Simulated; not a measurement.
# ScMoF6, r2SCAN: a self-consistent calculation at fixed positions

Program: an electronic-structure code (development build), plane waves with its own PAW datasets. The cell is a known structure type with other elements put in, at an estimated volume. It was generated, and needn't be a real material.

## Input

Lengths are in Å, energies in eV and positions fractional. Keys for the starting density, mixing and convergence are left out.

```yaml
crystal:
  lattice:
    - [0.0, 3.894237, 3.894237]
    - [3.894237, 0.0, 3.894237]
    - [3.894237, 3.894237, 0.0]
  atoms:
    - { symbol: Sc, position: [0.0, 0.0, 0.0] }
    - { symbol: Mo, position: [0.5, 0.5, 0.5] }
    - { symbol: F, position: [0.774, 0.226, 0.226] }
    - { symbol: F, position: [0.226, 0.774, 0.226] }
    - { symbol: F, position: [0.226, 0.774, 0.774] }
    - { symbol: F, position: [0.774, 0.226, 0.774] }
    - { symbol: F, position: [0.226, 0.226, 0.774] }
    - { symbol: F, position: [0.774, 0.774, 0.226] }
kpoints:
  mp_grid: { grid: [4, 4, 4], shift: [0.0, 0.0, 0.0] }
magnetization:
  spin_polarized: false
scf:
  occupations: { method: fermi_dirac }
  lower_state_search: "off"
hamiltonian:
  pseudopotentials: { kind: paw }
  xc: r2scan
basis:
  ecutwfc: 500
```

## Result

- Free energy: -11970.0127 eV per cell, -1496.2516 eV per atom (its zero depends on the PAW datasets)
- Energy extrapolated to zero smearing: -11969.8352 eV per cell
- Valence electrons: 67
- k-points at the start of the run: 8
- Spin: not polarised

Electrons near each atom are the smooth valence density's integral over a sphere (radii in Å: Sc 1.40, Mo 1.40, F 0.96). The spheres may overlap, only waves up to 11 Å⁻¹ are summed, and the values aren't ionic charges.

| Atom | Electrons |
|---|---|
| Sc 1 | 13.25 |
| Mo 2 | 12.28 |
| F 3 | 6.85 |
| F 4 | 6.85 |
| F 5 | 6.85 |
| F 6 | 6.85 |
| F 7 | 6.85 |
| F 8 | 6.85 |

Long-wave Fourier components of the smooth valence density, as its integral over the cell times exp(-iG·r), in electrons:

| h k l | d, Å | Re | Im |
|---|---|---|---|
| 0 1 0 | 4.497 | 3.73 | 0.00 |
| 1 0 0 | 4.497 | 3.73 | 0.00 |
| 1 1 1 | 4.497 | 3.73 | 0.00 |
| 0 0 1 | 4.497 | 3.73 | 0.00 |
| 1 1 0 | 3.894 | 29.6 | 0.00 |
| 0 1 1 | 3.894 | 29.6 | 0.00 |
| 1 0 1 | 3.894 | 29.6 | 0.00 |
| 1 -1 0 | 2.754 | 3.30 | 0.00 |
| 0 1 -1 | 2.754 | 3.30 | 0.00 |
| 1 0 -1 | 2.754 | 3.30 | 0.00 |
| 1 2 1 | 2.754 | 3.30 | 0.00 |
| 2 1 1 | 2.754 | 3.30 | 0.00 |
| 1 1 2 | 2.754 | 3.30 | 0.00 |
| 1 2 0 | 2.348 | -1.97 | 0.00 |

This state isn't known to be the ground state.
